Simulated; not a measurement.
# Si12As4, r2SCAN: a self-consistent calculation at fixed positions

Program: an electronic-structure code (development build), plane waves with its own PAW datasets. The cell is a known structure type with other elements put in, at an estimated volume. It was generated, and needn't be a real material.

## Input

Lengths are in Å, energies in eV and positions fractional. Keys for the starting density, mixing and convergence are left out.

```yaml
crystal:
  lattice:
    - [6.162585, 0.0, 0.0]
    - [0.0, 7.68388, 0.0]
    - [0.0, 0.0, 5.331756]
  atoms:
    - { symbol: Si, position: [0.0264, 0.25, 0.87] }
    - { symbol: Si, position: [0.4736, 0.75, 0.37] }
    - { symbol: Si, position: [0.5264, 0.25, 0.63] }
    - { symbol: Si, position: [0.9736, 0.75, 0.13] }
    - { symbol: As, position: [0.8834, 0.25, 0.455] }
    - { symbol: As, position: [0.6166, 0.75, 0.955] }
    - { symbol: As, position: [0.3834, 0.25, 0.045] }
    - { symbol: As, position: [0.1166, 0.75, 0.545] }
    - { symbol: Si, position: [0.1763, 0.0636, 0.3373] }
    - { symbol: Si, position: [0.3237, 0.9364, 0.8373] }
    - { symbol: Si, position: [0.6763, 0.4364, 0.1627] }
    - { symbol: Si, position: [0.8237, 0.5636, 0.6627] }
    - { symbol: Si, position: [0.8237, 0.9364, 0.6627] }
    - { symbol: Si, position: [0.6763, 0.0636, 0.1627] }
    - { symbol: Si, position: [0.3237, 0.5636, 0.8373] }
    - { symbol: Si, position: [0.1763, 0.4364, 0.3373] }
kpoints:
  mp_grid: { grid: [3, 3, 4], shift: [0.5, 0.5, 0.5] }
magnetization:
  spin_polarized: false
scf:
  occupations: { method: fermi_dirac }
  lower_state_search: "off"
hamiltonian:
  pseudopotentials: { kind: paw }
  xc: r2scan
basis:
  ecutwfc: 500
```

## Result

- Free energy: -27109.3434 eV per cell, -1694.3340 eV per atom (its zero depends on the PAW datasets)
- Energy extrapolated to zero smearing: -27109.2424 eV per cell
- Valence electrons: 108
- k-points at the start of the run: 8
- Spin: not polarised

Electrons near each atom are the smooth valence density's integral over a sphere (radii in Å: Si 1.40, As 1.40). The spheres may overlap, only waves up to 11 Å⁻¹ are summed, and the values aren't ionic charges.

| Atom | Electrons |
|---|---|
| Si 1 | 3.28 |
| Si 2 | 3.28 |
| Si 3 | 3.28 |
| Si 4 | 3.28 |
| As 5 | 14.73 |
| As 6 | 14.73 |
| As 7 | 14.73 |
| As 8 | 14.73 |
| Si 9 | 3.31 |
| Si 10 | 3.31 |
| Si 11 | 3.31 |
| Si 12 | 3.31 |
| Si 13 | 3.31 |
| Si 14 | 3.31 |
| Si 15 | 3.31 |
| Si 16 | 3.31 |

Long-wave Fourier components of the smooth valence density, as its integral over the cell times exp(-iG·r), in electrons:

| h k l | d, Å | Re | Im |
|---|---|---|---|
| 0 1 1 | 4.380 | -13.0 | 0.00 |
| 0 1 -1 | 4.380 | 13.0 | 0.00 |
| 1 0 1 | 4.032 | -31.9 | 0.00 |
| 1 0 -1 | 4.032 | -31.9 | 0.00 |
| 0 2 0 | 3.842 | -43.2 | 0.00 |
| 1 1 1 | 3.570 | -26.9 | 0.00 |
| 1 1 -1 | 3.570 | -26.9 | 0.00 |
| 1 -1 1 | 3.570 | 26.9 | 0.00 |
| 1 -1 -1 | 3.570 | 26.9 | 0.00 |
| 2 0 0 | 3.081 | 3.24 | 0.00 |
| 2 1 0 | 2.860 | 35.4 | 0.00 |
| 2 -1 0 | 2.860 | -35.4 | 0.00 |
| 1 2 1 | 2.781 | 24.2 | 0.00 |
| 1 2 -1 | 2.781 | 24.2 | 0.00 |

This state isn't known to be the ground state.
